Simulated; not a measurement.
# Cl4Rb2Mn, PBE: a self-consistent calculation at fixed positions

Program: an electronic-structure code (development build), plane waves with its own PAW datasets. The cell matches entry 2106322 of the Crystallography Open Database, at 0.969 times its volume per atom.

## Input

Lengths are in Å, energies in eV and positions fractional. Keys for the starting density, mixing and convergence are left out.

```yaml
crystal:
  lattice:
    - [-2.49898421, 2.49898421, 7.98685249]
    - [2.49898421, -2.49898421, 7.98685249]
    - [2.49898421, 2.49898421, -7.98685249]
  atoms:
    - { symbol: Cl, position: [0.1546, 0.1546, 0.0] }
    - { symbol: Cl, position: [0.8454, 0.8454, 0.0] }
    - { symbol: Rb, position: [0.3551, 0.3551, 0.0] }
    - { symbol: Rb, position: [0.6449, 0.6449, 0.0] }
    - { symbol: Cl, position: [0.5, 0.0, 0.5] }
    - { symbol: Cl, position: [0.0, 0.5, 0.5] }
    - { symbol: Mn, position: [0.0, 0.0, 0.0] }
kpoints:
  mp_grid: { grid: [4, 4, 5], shift: [0.5, 0.5, 0.0] }
magnetization:
  spin_polarized: false
scf:
  occupations: { method: gaussian, width: 0.0558 }
  lower_state_search: "off"
hamiltonian:
  pseudopotentials: { kind: paw }
  xc: pbe
basis:
  ecutwfc: 420
```

## Result

- Free energy: -14759.9828 eV per cell, -2108.5690 eV per atom (its zero depends on the PAW datasets)
- Energy extrapolated to zero smearing: -14759.9682 eV per cell
- Valence electrons: 61
- k-points at the start of the run: 26
- Spin: not polarised

Electrons near each atom are the smooth valence density's integral over a sphere (radii in Å: Cl 1.28, Rb 1.40, Mn 1.40). The spheres may overlap, only waves up to 11 Å⁻¹ are summed, and the values aren't ionic charges.

| Atom | Electrons |
|---|---|
| Cl 1 | 6.21 |
| Cl 2 | 6.21 |
| Rb 3 | 7.45 |
| Rb 4 | 7.45 |
| Cl 5 | 6.23 |
| Cl 6 | 6.23 |
| Mn 7 | 14.14 |

Long-wave Fourier components of the smooth valence density, as its integral over the cell times exp(-iG·r), in electrons:

| h k l | d, Å | Re | Im |
|---|---|---|---|
| 1 1 -1 | 7.987 | 18.3 | 0.00 |
| 0 1 0 | 4.770 | 11.0 | 0.00 |
| 0 1 -1 | 4.770 | 11.0 | 0.00 |
| 1 0 0 | 4.770 | 11.0 | 0.00 |
| 1 0 -1 | 4.770 | 11.0 | 0.00 |
| 2 2 -2 | 3.993 | 4.43 | 0.00 |
| 1 2 -2 | 3.644 | 12.1 | 0.00 |
| 1 2 -1 | 3.644 | 12.1 | 0.00 |
| 2 1 -2 | 3.644 | 12.1 | 0.00 |
| 2 1 -1 | 3.644 | 12.1 | 0.00 |
| 0 0 1 | 3.534 | 21.3 | 0.00 |
| 1 -1 0 | 3.534 | 21.3 | 0.00 |
| 0 2 -1 | 3.232 | -2.13 | 0.00 |
| 1 1 0 | 3.232 | -2.13 | 0.00 |

This state isn't known to be the ground state.
